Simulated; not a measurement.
# Cu2Al2S4, r2SCAN +U: a self-consistent calculation at fixed positions

Program: an electronic-structure code (development build), plane waves with its own PAW datasets. The cell is strained, with displaced atoms. It was generated, and needn't be a real material.

## Input

Lengths are in Å, energies in eV and positions fractional. Keys for the starting density, mixing and convergence are left out.

```yaml
crystal:
  lattice:
    - [-0.01126, 5.220163, -0.003228]
    - [5.225992, -0.01126, 0.012563]
    - [2.595065, 2.607612, -5.118369]
  atoms:
    - { symbol: Cu, position: [0.042141, 0.046679, 0.96632] }
    - { symbol: Cu, position: [0.75275, 0.187009, 0.51618] }
    - { symbol: Al, position: [0.477076, 0.521351, 0.002438] }
    - { symbol: Al, position: [0.23668, 0.765595, 0.524771] }
    - { symbol: S, position: [0.38608, 0.437099, 0.741089] }
    - { symbol: S, position: [0.578255, 0.118456, 0.267082] }
    - { symbol: S, position: [0.852169, 0.897897, 0.736703] }
    - { symbol: S, position: [0.140234, 0.628919, 0.264277] }
kpoints:
  mp_grid: { grid: [4, 4, 4], shift: [0.5, 0.5, 0.5] }
magnetization:
  spin_polarized: false
scf:
  occupations: { method: fermi_dirac }
hamiltonian:
  pseudopotentials: { kind: paw }
  xc: r2scan
  hubbard:
    projectors: all-electron-ortho-atomic
    sites: [{ species: Cu, l: d, u_eff: 3.07 }]
basis:
  ecutwfc: 500
```

## Result

- Free energy: -17971.7458 eV per cell, -2246.4682 eV per atom (its zero depends on the PAW datasets)
- Energy extrapolated to zero smearing: -17971.7458 eV per cell
- Valence electrons: 68
- k-points at the start of the run: 32
- Spin: not polarised

Electrons near each atom are the smooth valence density's integral over a sphere (radii in Å: Cu 1.40, Al 1.40, S 1.32). The spheres may overlap, only waves up to 11 Å⁻¹ are summed, and the values aren't ionic charges.

| Atom | Electrons |
|---|---|
| Cu 1 | 18.56 |
| Cu 2 | 19.22 |
| Al 3 | 2.81 |
| Al 4 | 2.93 |
| S 5 | 5.76 |
| S 6 | 5.65 |
| S 7 | 6.18 |
| S 8 | 5.61 |

Eigenvalues of the Hubbard occupation matrices (for one spin):

- Cu 1 3d: 0.98 0.98 0.99 0.99 0.99
- Cu 2 3d: 0.97 0.98 0.98 0.99 0.99

Long-wave Fourier components of the smooth valence density, as the integral over the cell of the density times exp(-iG·r), in electrons:

| h k l | d, Å | Re | Im |
|---|---|---|---|
| 0 0 1 | 5.123 | -1.81 | 5.55 |
| 0 1 0 | 4.664 | 21.1 | -17.6 |
| 1 0 1 | 4.654 | 11.7 | -16.0 |
| 1 0 0 | 4.649 | 13.5 | 10.1 |
| 0 1 1 | 4.646 | 9.30 | 12.8 |
| 1 -1 0 | 3.701 | 1.15 | 8.45 |
| 1 1 1 | 3.685 | -0.17 | -8.35 |
| 1 -1 1 | 3.006 | 25.9 | 6.77 |
| 1 1 0 | 2.995 | 27.4 | 7.90 |
| 1 -1 -1 | 2.994 | 31.3 | -17.3 |
| 1 1 2 | 2.988 | 28.7 | -9.91 |
| 0 1 -1 | 2.865 | 5.65 | 5.70 |
| 1 0 2 | 2.860 | 18.1 | 16.0 |
| 1 0 -1 | 2.856 | 14.7 | -20.8 |

This state isn't known to be the ground state.
